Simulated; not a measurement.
# O8Li2Fe2As2, r2SCAN: a self-consistent calculation at fixed positions

Program: an electronic-structure code (development build), plane waves with its own PAW datasets. The cell is a known structure type with other elements put in, at an estimated volume. It was generated, and needn't be a real material.

## Input

Lengths are in Å, energies in eV and positions fractional. Keys for the starting density, mixing and convergence are left out.

```yaml
crystal:
  lattice:
    - [2.805266, 4.193677, 0.0]
    - [2.805266, -4.193677, 0.0]
    - [0.0, 0.0, -6.255901]
  atoms:
    - { symbol: O, position: [0.695, 0.761, 0.75] }
    - { symbol: O, position: [0.305, 0.239, 0.25] }
    - { symbol: O, position: [0.761, 0.695, 0.25] }
    - { symbol: O, position: [0.239, 0.305, 0.75] }
    - { symbol: Li, position: [0.676, 0.324, 0.75] }
    - { symbol: Li, position: [0.324, 0.676, 0.25] }
    - { symbol: Fe, position: [0.0, 0.0, 0.0] }
    - { symbol: Fe, position: [0.0, 0.0, 0.5] }
    - { symbol: As, position: [0.3504, 0.6496, 0.75] }
    - { symbol: As, position: [0.6496, 0.3504, 0.25] }
    - { symbol: O, position: [0.247, 0.753, 0.957] }
    - { symbol: O, position: [0.753, 0.247, 0.457] }
    - { symbol: O, position: [0.753, 0.247, 0.043] }
    - { symbol: O, position: [0.247, 0.753, 0.543] }
kpoints:
  mp_grid: { grid: [4, 4, 3], shift: [0.5, 0.5, 0.5] }
magnetization:
  spin_polarized: false
scf:
  occupations: { method: methfessel_paxton, width: 0.2193 }
  lower_state_search: "off"
hamiltonian:
  pseudopotentials: { kind: paw }
  xc: r2scan
basis:
  ecutwfc: 500
```

## Result

- Free energy: -23656.0041 eV per cell, -1689.7146 eV per atom (its zero depends on the PAW datasets)
- Energy extrapolated to zero smearing: -23656.0041 eV per cell
- Valence electrons: 116
- k-points at the start of the run: 12
- Spin: not polarised

Electrons near each atom are the smooth valence density's integral over a sphere (radii in Å: O 0.95, Li 1.40, Fe 1.40, As 1.40). The spheres may overlap, only waves up to 11 Å⁻¹ are summed, and the values aren't ionic charges.

| Atom | Electrons |
|---|---|
| O 1 | 5.92 |
| O 2 | 5.92 |
| O 3 | 5.92 |
| O 4 | 5.92 |
| Li 5 | 3.28 |
| Li 6 | 3.28 |
| Fe 7 | 15.34 |
| Fe 8 | 15.34 |
| As 9 | 18.63 |
| As 10 | 18.63 |
| O 11 | 6.01 |
| O 12 | 6.01 |
| O 13 | 6.01 |
| O 14 | 6.01 |

Long-wave Fourier components of the smooth valence density, as its integral over the cell times exp(-iG·r), in electrons:

| h k l | d, Å | Re | Im |
|---|---|---|---|
| 0 1 0 | 4.663 | 8.33 | 0.00 |
| 1 0 0 | 4.663 | 8.33 | 0.00 |
| 1 -1 0 | 4.194 | 14.6 | 0.00 |
| 0 1 1 | 3.739 | -20.1 | 0.00 |
| 0 1 -1 | 3.739 | 20.1 | 0.00 |
| 1 0 1 | 3.739 | 20.1 | 0.00 |
| 1 0 -1 | 3.739 | -20.1 | 0.00 |
| 1 -1 1 | 3.483 | -24.7 | 0.00 |
| 1 -1 -1 | 3.483 | 24.7 | 0.00 |
| 0 0 2 | 3.128 | -2.96 | 0.00 |
| 1 1 0 | 2.805 | 44.8 | 0.00 |
| 0 1 2 | 2.598 | 35.4 | 0.00 |
| 0 1 -2 | 2.598 | 35.4 | 0.00 |
| 1 0 2 | 2.598 | 35.4 | 0.00 |

This state isn't known to be the ground state.
